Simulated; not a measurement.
# TeO2Dy2, a composed functional: a self-consistent calculation at fixed positions

Program: an electronic-structure code (development build), plane waves with its own PAW datasets. The cell is strained, with displaced atoms. It was generated, and needn't be a real material.

## Input

Lengths are in Å, energies in eV and positions fractional. Keys for the starting density, mixing and convergence are left out.

```yaml
crystal:
  lattice:
    - [-0.049342, 3.97908, -0.036059]
    - [3.968844, -0.049342, -0.07348]
    - [2.075897, 2.021865, -6.202319]
  atoms:
    - { symbol: Te, position: [0.011599, 0.051393, 0.957657] }
    - { symbol: O, position: [0.180015, 0.718635, 0.576316] }
    - { symbol: O, position: [0.811663, 0.234831, 0.491586] }
    - { symbol: Dy, position: [0.336363, 0.290992, 0.289957] }
    - { symbol: Dy, position: [0.606231, 0.704814, 0.687333] }
kpoints:
  mp_grid: { grid: [5, 5, 3], shift: [0.0, 0.0, 0.0] }
magnetization:
  spin_polarized: false
scf:
  occupations: { method: fermi_dirac, width: 0.0681 }
  lower_state_search: "off"
hamiltonian:
  pseudopotentials: { kind: paw }
  xc: { exchange: { slater: 0.52, rpbe: 0.48 }, correlation: lda }
basis:
  ecutwfc: 420
```

## Result

- Free energy: -29135.5755 eV per cell, -5827.1151 eV per atom (its zero depends on the PAW datasets)
- Energy extrapolated to zero smearing: -29135.1696 eV per cell
- Valence electrons: 68
- k-points at the start of the run: 38
- Spin: not polarised

Electrons near each atom are the smooth valence density's integral over a sphere (radii in Å: Te 1.40, O 0.95, Dy 1.40). The spheres may overlap, only waves up to 11 Å⁻¹ are summed, and the values aren't ionic charges.

| Atom | Electrons |
|---|---|
| Te 1 | 14.21 |
| O 2 | 5.69 |
| O 3 | 5.70 |
| Dy 4 | 17.94 |
| Dy 5 | 18.25 |

Long-wave Fourier components of the smooth valence density, as its integral over the cell times exp(-iG·r), in electrons:

| h k l | d, Å | Re | Im |
|---|---|---|---|
| 0 0 1 | 6.144 | -8.38 | 5.23 |
| 0 1 1 | 3.816 | -15.1 | -2.56 |
| 1 0 1 | 3.805 | -4.54 | -1.26 |
| 1 0 0 | 3.763 | -3.59 | -4.14 |
| 0 1 0 | 3.733 | 2.37 | -3.75 |
| 0 0 2 | 3.072 | -4.87 | -1.37 |
| 0 1 2 | 2.904 | 32.4 | 3.80 |
| 1 0 2 | 2.881 | 30.1 | 12.1 |
| 1 -1 0 | 2.845 | 22.2 | 6.81 |
| 1 0 -1 | 2.827 | 25.2 | -1.79 |
| 0 1 -1 | 2.797 | 34.0 | -5.36 |
| 1 1 1 | 2.773 | 22.6 | 5.31 |
| 1 -1 -1 | 2.595 | 17.7 | 0.77 |
| 1 -1 1 | 2.568 | -0.65 | -2.39 |

This state isn't known to be the ground state.
